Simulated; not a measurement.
# O3PbTi, a composed functional: a self-consistent calculation at fixed positions

Program: an electronic-structure code (development build), plane waves with its own PAW datasets. The cell is strained, with displaced atoms. It was generated, and needn't be a real material.

## Input

Lengths are in Å, energies in eV and positions fractional. Keys for the starting density, mixing and convergence are left out.

```yaml
crystal:
  lattice:
    - [3.94997745, -0.01480449, 0.00686091]
    - [-0.01480449, 3.93385936, -0.0115725]
    - [0.0072667, -0.01225696, 4.17575299]
  atoms:
    - { symbol: O, position: [0.49538982, 0.00712874, 0.61046972] }
    - { symbol: O, position: [0.00334529, 0.48091675, 0.63718905] }
    - { symbol: O, position: [0.52002365, 0.49551249, 0.13191662] }
    - { symbol: Pb, position: [0.99612586, 0.00812366, 0.9840289] }
    - { symbol: Ti, position: [0.48483614, 0.50825037, 0.54658485] }
kpoints:
  mp_grid: { grid: [5, 5, 4], shift: [0.5, 0.5, 0.0] }
magnetization:
  spin_polarized: false
scf:
  occupations: { method: cold, width: 0.0872 }
  lower_state_search: "off"
hamiltonian:
  pseudopotentials: { kind: paw }
  xc: { exchange: b88, correlation: none }
basis:
  ecutwfc: 420
```

## Result

- Free energy: -15978.9005 eV per cell, -3195.7801 eV per atom (its zero depends on the PAW datasets)
- Energy extrapolated to zero smearing: -15978.9005 eV per cell
- Valence electrons: 44
- k-points at the start of the run: 51
- Spin: not polarised

Electrons near each atom are the smooth valence density's integral over a sphere (radii in Å: O 0.95, Pb 1.40, Ti 1.40). The spheres may overlap, only waves up to 11 Å⁻¹ are summed, and the values aren't ionic charges.

| Atom | Electrons |
|---|---|
| O 1 | 5.72 |
| O 2 | 5.73 |
| O 3 | 5.72 |
| Pb 4 | 11.87 |
| Ti 5 | 12.03 |

Long-wave Fourier components of the smooth valence density, as the integral over the cell of the density times exp(-iG·r), in electrons:

| h k l | d, Å | Re | Im |
|---|---|---|---|
| 0 0 1 | 4.176 | -2.71 | 6.89 |
| 1 0 0 | 3.950 | -4.28 | -0.21 |
| 0 1 0 | 3.934 | -4.31 | -1.01 |
| 1 0 1 | 2.874 | 12.1 | 3.77 |
| 0 1 -1 | 2.872 | 9.86 | -1.70 |
| 1 0 -1 | 2.865 | 10.5 | -1.11 |
| 0 1 1 | 2.855 | 10.5 | 1.14 |
| 1 -1 0 | 2.798 | 9.27 | 1.14 |
| 1 1 0 | 2.777 | 9.28 | -0.65 |
| 1 -1 1 | 2.331 | 6.73 | -6.59 |
| 1 -1 -1 | 2.317 | 8.52 | 4.72 |
| 1 1 -1 | 2.314 | 7.66 | 5.22 |
| 1 1 1 | 2.310 | 7.47 | -6.05 |
| 0 0 2 | 2.088 | 8.50 | -11.5 |

This state isn't known to be the ground state.
